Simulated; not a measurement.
# Tb2P2O8, r2SCAN: a self-consistent calculation at fixed positions

Program: an electronic-structure code (development build), plane waves with its own PAW datasets. The cell is strained, with displaced atoms. It was generated, and needn't be a real material.

## Input

Lengths are in Å, energies in eV and positions fractional. Keys for the starting density, mixing and convergence are left out.

```yaml
crystal:
  lattice:
    - [-3.48549, 3.486773, 3.064523]
    - [3.475032, -3.468946, 3.032142]
    - [3.492061, 3.475517, -3.044115]
  atoms:
    - { symbol: Tb, position: [0.988579, 0.993932, 0.996857] }
    - { symbol: Tb, position: [0.726501, 0.231048, 0.482577] }
    - { symbol: P, position: [0.49409, 0.475274, 0.991548] }
    - { symbol: P, position: [0.227226, 0.746434, 0.483591] }
    - { symbol: O, position: [0.513106, 0.330027, 0.18051] }
    - { symbol: O, position: [0.108633, 0.432001, 0.321974] }
    - { symbol: O, position: [0.173249, 0.370759, 0.866944] }
    - { symbol: O, position: [0.069449, 0.76213, 0.668059] }
    - { symbol: O, position: [0.244325, 0.921951, 0.346107] }
    - { symbol: O, position: [0.665174, 0.490122, 0.822357] }
    - { symbol: O, position: [0.565294, 0.896045, 0.644413] }
    - { symbol: O, position: [0.637965, 0.7936, 0.144526] }
kpoints:
  mp_grid: { grid: [4, 4, 4], shift: [0.0, 0.0, 0.0] }
magnetization:
  spin_polarized: false
scf:
  occupations: { method: fermi_dirac }
  lower_state_search: standard
hamiltonian:
  pseudopotentials: { kind: paw }
  xc: r2scan
basis:
  ecutwfc: 500
```

## Result

- Free energy: -25985.4211 eV per cell, -2165.4518 eV per atom (its zero depends on the PAW datasets)
- Energy extrapolated to zero smearing: -25985.4209 eV per cell
- Valence electrons: 96
- k-points at the start of the run: 36
- Spin: not polarised

Electrons near each atom are the smooth valence density's integral over a sphere (radii in Å: Tb 1.40, P 1.39, O 0.95). The spheres may overlap, only waves up to 11 Å⁻¹ are summed, and the values aren't ionic charges.

| Atom | Electrons |
|---|---|
| Tb 1 | 16.72 |
| Tb 2 | 16.75 |
| P 3 | 9.86 |
| P 4 | 10.11 |
| O 5 | 5.95 |
| O 6 | 5.98 |
| O 7 | 5.94 |
| O 8 | 5.89 |
| O 9 | 6.09 |
| O 10 | 5.92 |
| O 11 | 5.93 |
| O 12 | 6.03 |

Long-wave Fourier components of the smooth valence density, as its integral over the cell times exp(-iG·r), in electrons:

| h k l | d, Å | Re | Im |
|---|---|---|---|
| 0 0 1 | 4.929 | 0.28 | -2.12 |
| 1 -1 0 | 4.920 | 0.12 | -1.06 |
| 1 0 0 | 4.600 | 5.19 | 8.13 |
| 1 0 -1 | 4.596 | 11.2 | -8.57 |
| 0 1 0 | 4.580 | 7.79 | -6.32 |
| 0 1 -1 | 4.573 | 7.14 | 7.21 |
| 1 -1 -1 | 3.483 | 37.9 | 1.37 |
| 1 -1 1 | 3.481 | 38.9 | 4.27 |
| 1 1 -1 | 3.048 | -0.59 | -1.17 |
| 2 -1 0 | 2.779 | 6.39 | -1.78 |
| 1 0 1 | 2.779 | 4.51 | -0.99 |
| 2 -1 -1 | 2.779 | 1.95 | 5.44 |
| 1 0 -2 | 2.776 | 1.03 | 1.33 |
| 0 1 1 | 2.775 | -2.69 | 2.68 |

This state isn't known to be the ground state.
